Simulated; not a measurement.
# Sc3Ga3Zn4S4, a composed functional: a self-consistent calculation at fixed positions

Program: an electronic-structure code (development build), plane waves with its own PAW datasets. The cell is a stack of two films. It was generated, and needn't be a real material.

## Input

Lengths are in Å, energies in eV and positions fractional. Keys for the starting density, mixing and convergence are left out.

```yaml
crystal:
  lattice:
    - [3.415321, -0.027838, 0.044496]
    - [-0.027838, 3.394895, -0.053746]
    - [0.314148, -0.379453, 23.774541]
  atoms:
    - { symbol: Sc, position: [0.730777, 0.87384, 0.111543] }
    - { symbol: Sc, position: [0.741746, 0.892892, 0.254159] }
    - { symbol: Sc, position: [0.736194, 0.874633, 0.401161] }
    - { symbol: Ga, position: [0.226806, 0.370367, 0.034994] }
    - { symbol: Ga, position: [0.246045, 0.380009, 0.182316] }
    - { symbol: Ga, position: [0.237275, 0.381588, 0.328916] }
    - { symbol: Zn, position: [0.511379, 0.582841, 0.547511] }
    - { symbol: Zn, position: [0.496629, 0.565846, 0.688923] }
    - { symbol: Zn, position: [0.503024, 0.559356, 0.824596] }
    - { symbol: Zn, position: [0.508904, 0.564457, 0.9635] }
    - { symbol: S, position: [0.011888, 0.05228, 0.480453] }
    - { symbol: S, position: [0.002289, 0.063477, 0.617206] }
    - { symbol: S, position: [0.00294, 0.056181, 0.757657] }
    - { symbol: S, position: [0.021693, 0.093671, 0.89544] }
kpoints:
  mp_grid: { grid: [5, 5, 1], shift: [0.0, 0.0, 0.5] }
magnetization:
  spin_polarized: false
scf:
  occupations: { method: fermi_dirac }
  lower_state_search: "off"
hamiltonian:
  pseudopotentials: { kind: paw }
  xc: { exchange: { rpw86: 0.23, pbe: 0.77 }, correlation: lyp }
basis:
  ecutwfc: 420
```

## Result

- Free energy: -34725.5846 eV per cell, -2480.3989 eV per atom (its zero depends on the PAW datasets)
- Energy extrapolated to zero smearing: -34725.4256 eV per cell
- Valence electrons: 144
- k-points at the start of the run: 13
- Spin: not polarised

Electrons near each atom are the smooth valence density's integral over a sphere (radii in Å: Sc 1.40, Ga 1.40, Zn 1.40, S 1.32). The spheres may overlap, only waves up to 11 Å⁻¹ are summed, and the values aren't ionic charges.

| Atom | Electrons |
|---|---|
| Sc 1 | 9.49 |
| Sc 2 | 9.49 |
| Sc 3 | 9.72 |
| Ga 4 | 12.23 |
| Ga 5 | 12.09 |
| Ga 6 | 12.07 |
| Zn 7 | 10.82 |
| Zn 8 | 10.78 |
| Zn 9 | 10.81 |
| Zn 10 | 11.29 |
| S 11 | 5.39 |
| S 12 | 5.10 |
| S 13 | 5.12 |
| S 14 | 5.14 |

Long-wave Fourier components of the smooth valence density, as its integral over the cell times exp(-iG·r), in electrons:

| h k l | d, Å | Re | Im |
|---|---|---|---|
| 0 0 1 | 23.760 | 6.80 | -9.44 |
| 0 0 2 | 11.880 | -2.50 | -2.48 |
| 0 0 3 | 7.920 | 4.89 | 0.44 |
| 0 0 4 | 5.940 | 2.07 | -4.61 |
| 0 0 5 | 4.752 | 5.04 | 6.72 |
| 0 0 6 | 3.960 | 14.3 | -9.74 |
| 1 0 0 | 3.414 | -22.2 | -7.94 |
| 0 0 7 | 3.394 | 5.10 | 13.7 |
| 0 1 0 | 3.393 | -26.4 | 3.51 |
| 1 0 1 | 3.392 | -6.90 | -23.4 |
| 0 1 -1 | 3.374 | -2.24 | 3.08 |
| 1 0 -1 | 3.367 | 1.17 | 4.61 |
| 0 1 1 | 3.345 | -19.1 | -17.1 |
| 1 0 2 | 3.304 | -4.91 | 1.41 |

This state isn't known to be the ground state.
